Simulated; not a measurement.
# LuO8Se2K3, r2SCAN: a self-consistent calculation at fixed positions

Program: an electronic-structure code (development build), plane waves with its own PAW datasets. The cell is a known structure type with other elements put in, at an estimated volume. It was generated, and needn't be a real material.

## Input

Lengths are in Å, energies in eV and positions fractional. Keys for the starting density, mixing and convergence are left out.

```yaml
crystal:
  lattice:
    - [6.131617, 0.0, 0.0]
    - [-3.065808, 5.310137, 0.0]
    - [0.0, 0.0, 7.936019]
  atoms:
    - { symbol: Lu, position: [0.0, 0.0, 0.5] }
    - { symbol: O, position: [0.6667, 0.3333, 0.036] }
    - { symbol: O, position: [0.3333, 0.6667, 0.964] }
    - { symbol: Se, position: [0.6667, 0.3333, 0.2541] }
    - { symbol: Se, position: [0.3333, 0.6667, 0.7459] }
    - { symbol: K, position: [0.0, 0.0, 0.0] }
    - { symbol: O, position: [0.3485, 0.1743, 0.3298] }
    - { symbol: O, position: [0.8257, 0.1742, 0.3298] }
    - { symbol: O, position: [0.8258, 0.6515, 0.3298] }
    - { symbol: O, position: [0.1743, 0.3485, 0.6702] }
    - { symbol: O, position: [0.1742, 0.8257, 0.6702] }
    - { symbol: O, position: [0.6515, 0.8258, 0.6702] }
    - { symbol: K, position: [0.6667, 0.3333, 0.7058] }
    - { symbol: K, position: [0.3333, 0.6667, 0.2942] }
kpoints:
  mp_grid: { grid: [4, 4, 3], shift: [0.0, 0.0, 0.0] }
magnetization:
  spin_polarized: false
scf:
  occupations: { method: fermi_dirac, width: 0.0212 }
  lower_state_search: "off"
hamiltonian:
  pseudopotentials: { kind: paw }
  xc: r2scan
total_charge: -2
basis:
  ecutwfc: 500
```

## Result

- Free energy: -34862.2333 eV per cell, -2490.1595 eV per atom (its zero depends on the PAW datasets)
- Energy extrapolated to zero smearing: -34862.2333 eV per cell
- Valence electrons: 134
- k-points at the start of the run: 17
- Spin: not polarised

Electrons near each atom are the smooth valence density's integral over a sphere (radii in Å: Lu 1.40, O 0.95, Se 1.40, K 1.40). The spheres may overlap, only waves up to 11 Å⁻¹ are summed, and the values aren't ionic charges.

| Atom | Electrons |
|---|---|
| Lu 1 | 22.96 |
| O 2 | 5.73 |
| O 3 | 5.73 |
| Se 4 | 16.85 |
| Se 5 | 16.85 |
| K 6 | 7.78 |
| O 7 | 5.76 |
| O 8 | 5.76 |
| O 9 | 5.76 |
| O 10 | 5.76 |
| O 11 | 5.76 |
| O 12 | 5.76 |
| K 13 | 7.85 |
| K 14 | 7.85 |

Long-wave Fourier components of the smooth valence density, as its integral over the cell times exp(-iG·r), in electrons:

| h k l | d, Å | Re | Im |
|---|---|---|---|
| 0 0 1 | 7.936 | -25.9 | 0.00 |
| 0 1 0 | 5.310 | 6.08 | 0.00 |
| 1 0 0 | 5.310 | 6.08 | 0.00 |
| 1 -1 0 | 5.310 | 6.05 | 0.00 |
| 0 1 1 | 4.413 | -41.3 | 0.00 |
| 0 1 -1 | 4.413 | 3.69 | 0.00 |
| 1 0 1 | 4.413 | 3.69 | 0.00 |
| 1 0 -1 | 4.413 | -41.3 | 0.00 |
| 1 -1 1 | 4.413 | -41.3 | 0.00 |
| 1 -1 -1 | 4.413 | 3.68 | 0.00 |
| 0 0 2 | 3.968 | -16.7 | 0.00 |
| 0 1 2 | 3.179 | 32.7 | 0.00 |
| 0 1 -2 | 3.179 | 32.1 | 0.00 |
| 1 0 2 | 3.179 | 32.1 | 0.00 |

This state isn't known to be the ground state.
